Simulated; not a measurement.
# Sr2Ni3S2O2, a composed functional: a self-consistent calculation at fixed positions

Program: an electronic-structure code (development build), plane waves with its own PAW datasets. The cell is a known structure type with other elements put in, at an estimated volume. It was generated, and needn't be a real material.

## Input

Lengths are in Å, energies in eV and positions fractional. Keys for the starting density, mixing and convergence are left out.

```yaml
crystal:
  lattice:
    - [0.0, 3.850036, 0.0]
    - [3.850036, 0.0, 0.0]
    - [1.925018, 1.925018, -8.946177]
  atoms:
    - { symbol: Sr, position: [0.5921, 0.5921, 0.8158] }
    - { symbol: Sr, position: [0.4079, 0.4079, 0.1842] }
    - { symbol: Ni, position: [0.0, 0.0, 0.0] }
    - { symbol: S, position: [0.171, 0.171, 0.658] }
    - { symbol: S, position: [0.829, 0.829, 0.342] }
    - { symbol: Ni, position: [0.25, 0.75, 0.5] }
    - { symbol: Ni, position: [0.75, 0.25, 0.5] }
    - { symbol: O, position: [0.0, 0.5, 0.0] }
    - { symbol: O, position: [0.5, 0.0, 0.0] }
kpoints:
  mp_grid: { grid: [5, 5, 2], shift: [0.5, 0.5, 0.0] }
magnetization:
  spin_polarized: false
scf:
  occupations: { method: fermi_dirac }
  lower_state_search: "off"
hamiltonian:
  pseudopotentials: { kind: paw }
  xc: { exchange: { slater: 0.79, b88: 0.21 }, correlation: pbe }
basis:
  ecutwfc: 420
```

## Result

- Free energy: -27002.3040 eV per cell, -3000.2560 eV per atom (its zero depends on the PAW datasets)
- Energy extrapolated to zero smearing: -27002.1167 eV per cell
- Valence electrons: 98
- k-points at the start of the run: 18
- Spin: not polarised

Electrons near each atom are the smooth valence density's integral over a sphere (radii in Å: Sr 1.40, Ni 1.38, S 1.32, O 0.95). The spheres may overlap, only waves up to 11 Å⁻¹ are summed, and the values aren't ionic charges.

| Atom | Electrons |
|---|---|
| Sr 1 | 8.12 |
| Sr 2 | 8.12 |
| Ni 3 | 18.24 |
| S 4 | 5.36 |
| S 5 | 5.36 |
| Ni 6 | 17.68 |
| Ni 7 | 17.68 |
| O 8 | 5.64 |
| O 9 | 5.64 |

Long-wave Fourier components of the smooth valence density, as its integral over the cell times exp(-iG·r), in electrons:

| h k l | d, Å | Re | Im |
|---|---|---|---|
| 0 0 1 | 8.946 | -4.46 | 0.00 |
| 0 0 2 | 4.473 | 45.2 | 0.00 |
| 0 1 0 | 3.764 | 8.30 | 0.00 |
| 0 1 1 | 3.764 | 8.30 | 0.00 |
| 1 0 0 | 3.764 | 8.30 | 0.00 |
| 1 0 1 | 3.764 | 8.30 | 0.00 |
| 0 1 2 | 3.235 | 9.86 | 0.00 |
| 0 1 -1 | 3.235 | 9.86 | 0.00 |
| 1 0 2 | 3.235 | 9.86 | 0.00 |
| 1 0 -1 | 3.235 | 9.86 | 0.00 |
| 0 0 3 | 2.982 | -8.47 | 0.00 |
| 1 1 1 | 2.722 | -8.81 | 0.00 |
| 1 -1 0 | 2.722 | -8.81 | 0.00 |
| 0 1 3 | 2.621 | 22.3 | 0.00 |

This state isn't known to be the ground state.
